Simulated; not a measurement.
# Sn4Ce4Zn4, PBE: a self-consistent calculation at fixed positions

Program: an electronic-structure code (development build), plane waves with its own PAW datasets. The cell is a known structure type with other elements put in, at an estimated volume. It was generated, and needn't be a real material.

## Input

Lengths are in Å, energies in eV and positions fractional. Keys for the starting density, mixing and convergence are left out.

```yaml
crystal:
  lattice:
    - [0.0, 7.93997392, 0.0]
    - [4.5841501, 0.0, 0.0]
    - [0.0, 0.0, 9.60242277]
  atoms:
    - { symbol: Sn, position: [0.33335, 0.99995, 0.25] }
    - { symbol: Sn, position: [0.83335, 0.49995, 0.25] }
    - { symbol: Sn, position: [0.16665, 0.49995, 0.75] }
    - { symbol: Sn, position: [0.66665, 0.99995, 0.75] }
    - { symbol: Ce, position: [0.0, 0.0, 0.0], spin: 1.0 }
    - { symbol: Ce, position: [0.5, 0.5, 0.0], spin: 1.0 }
    - { symbol: Ce, position: [0.0, 0.0, 0.5], spin: 1.0 }
    - { symbol: Ce, position: [0.5, 0.5, 0.5], spin: 1.0 }
    - { symbol: Zn, position: [0.33335, 0.99995, 0.75] }
    - { symbol: Zn, position: [0.83335, 0.49995, 0.75] }
    - { symbol: Zn, position: [0.16665, 0.49995, 0.25] }
    - { symbol: Zn, position: [0.66665, 0.99995, 0.25] }
kpoints:
  mp_grid: { grid: [3, 4, 2], shift: [0.0, 0.0, 0.5] }
magnetization:
  spin_polarized: true
scf:
  occupations: { method: cold, width: 0.013 }
hamiltonian:
  pseudopotentials: { kind: paw }
  xc: pbe
basis:
  ecutwfc: 420
```

## Result

- Free energy: -63679.9341 eV per cell, -5306.6612 eV per atom (its zero depends on the PAW datasets)
- Energy extrapolated to zero smearing: -63679.9344 eV per cell
- Valence electrons: 152
- k-points at the start of the run: 6
- Spin: collinear
- Total spin moment of the cell: about 5.3 μB

Electrons near each atom are the smooth valence density's integral over a sphere (radii in Å: Sn 1.40, Ce 1.40, Zn 1.40). The spheres may overlap, only waves up to 11 Å⁻¹ are summed, and the values aren't ionic charges. The spin moments are the program's own, from other spheres that don't overlap.

| Atom | Electrons | Spin moment, μB |
|---|---|---|
| Sn 1 | 12.37 | -0.01 |
| Sn 2 | 12.37 | -0.01 |
| Sn 3 | 12.37 | -0.01 |
| Sn 4 | 12.37 | -0.01 |
| Ce 5 | 9.20 | 1.15 |
| Ce 6 | 9.20 | 1.15 |
| Ce 7 | 9.20 | 1.15 |
| Ce 8 | 9.20 | 1.15 |
| Zn 9 | 11.26 | 0.01 |
| Zn 10 | 11.26 | 0.01 |
| Zn 11 | 11.26 | 0.01 |
| Zn 12 | 11.26 | 0.01 |

Long-wave Fourier components of the smooth valence density, as its integral over the cell times exp(-iG·r), in electrons:

| h k l | d, Å | Re | Im |
|---|---|---|---|
| 0 0 2 | 4.801 | -53.7 | 0.00 |
| 1 1 0 | 3.970 | -13.0 | -0.01 |
| 1 -1 0 | 3.970 | -13.0 | 0.01 |
| 2 0 0 | 3.970 | -13.0 | 0.00 |
| 1 1 1 | 3.669 | -0.78 | 0.00 |
| 1 1 -1 | 3.669 | 0.78 | 0.00 |
| 1 -1 1 | 3.669 | -0.78 | 0.00 |
| 1 -1 -1 | 3.669 | 0.78 | 0.00 |
| 2 0 1 | 3.669 | 0.79 | 0.00 |
| 2 0 -1 | 3.669 | -0.79 | 0.00 |
| 1 1 2 | 3.059 | 52.3 | 0.01 |
| 1 1 -2 | 3.059 | 52.3 | 0.01 |
| 1 -1 2 | 3.059 | 52.3 | -0.01 |
| 1 -1 -2 | 3.059 | 52.3 | -0.01 |

This state isn't known to be the ground state. An open f shell has many self-consistent states, and a run often ends in a higher one.
